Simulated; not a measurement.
# I4Au4In4, a composed functional: a self-consistent calculation at fixed positions

Program: an electronic-structure code (development build), plane waves with its own PAW datasets. The cell is a known structure type with other elements put in, at an estimated volume. It was generated, and needn't be a real material.

## Input

Lengths are in Å, energies in eV and positions fractional. Keys for the starting density, mixing and convergence are left out.

```yaml
crystal:
  lattice:
    - [7.758319, 0.0, 0.0]
    - [0.0, 7.42689, 0.0]
    - [-3.67033, 0.0, 7.194111]
  atoms:
    - { symbol: I, position: [0.34, 0.3867, 0.6053] }
    - { symbol: I, position: [0.66, 0.8867, 0.8947] }
    - { symbol: I, position: [0.66, 0.6133, 0.3947] }
    - { symbol: I, position: [0.34, 0.1133, 0.1053] }
    - { symbol: Au, position: [0.8127, 0.3585, 0.0662] }
    - { symbol: Au, position: [0.1873, 0.8585, 0.4338] }
    - { symbol: Au, position: [0.1873, 0.6415, 0.9338] }
    - { symbol: Au, position: [0.8127, 0.1415, 0.5662] }
    - { symbol: In, position: [0.0378, 0.1956, 0.3896] }
    - { symbol: In, position: [0.9622, 0.6956, 0.1104] }
    - { symbol: In, position: [0.9622, 0.8044, 0.6104] }
    - { symbol: In, position: [0.0378, 0.3044, 0.8896] }
kpoints:
  mp_grid: { grid: [3, 3, 3], shift: [0.0, 0.5, 0.0] }
magnetization:
  spin_polarized: false
scf:
  occupations: { method: fermi_dirac, width: 0.1455 }
  lower_state_search: "off"
hamiltonian:
  pseudopotentials: { kind: paw }
  xc:
    exchange: { pbe: { weight: 1.0, kappa: 0.955, mu: 0.1947 } }
    correlation: pbe
basis:
  ecutwfc: 420
```

## Result

- Free energy: -104739.3276 eV per cell, -8728.2773 eV per atom (its zero depends on the PAW datasets)
- Energy extrapolated to zero smearing: -104739.2316 eV per cell
- Valence electrons: 196
- k-points at the start of the run: 10
- Spin: not polarised

Electrons near each atom are the smooth valence density's integral over a sphere (radii in Å: I 1.40, Au 1.40, In 1.40). The spheres may overlap, only waves up to 11 Å⁻¹ are summed, and the values aren't ionic charges.

| Atom | Electrons |
|---|---|
| I 1 | 15.11 |
| I 2 | 15.11 |
| I 3 | 15.11 |
| I 4 | 15.11 |
| Au 5 | 17.78 |
| Au 6 | 17.78 |
| Au 7 | 17.78 |
| Au 8 | 17.78 |
| In 9 | 11.52 |
| In 10 | 11.52 |
| In 11 | 11.52 |
| In 12 | 11.52 |

Long-wave Fourier components of the smooth valence density, as its integral over the cell times exp(-iG·r), in electrons:

| h k l | d, Å | Re | Im |
|---|---|---|---|
| 1 0 0 | 6.911 | 38.4 | 0.00 |
| 0 1 1 | 5.167 | -14.1 | 0.00 |
| 0 1 -1 | 5.167 | -14.1 | 0.00 |
| 1 1 0 | 5.059 | 5.66 | 0.00 |
| 1 -1 0 | 5.059 | -5.66 | 0.00 |
| 1 1 -1 | 4.993 | -3.49 | 0.00 |
| 1 -1 -1 | 4.993 | -3.49 | 0.00 |
| 1 0 -2 | 4.027 | 7.89 | 0.00 |
| 0 2 0 | 3.713 | -31.7 | 0.00 |
| 1 1 1 | 3.611 | -68.5 | 0.00 |
| 1 -1 1 | 3.611 | -68.5 | 0.00 |
| 0 0 2 | 3.597 | 53.7 | 0.00 |
| 1 1 -2 | 3.540 | -16.6 | 0.00 |
| 1 -1 -2 | 3.540 | 16.6 | 0.00 |

This state isn't known to be the ground state.
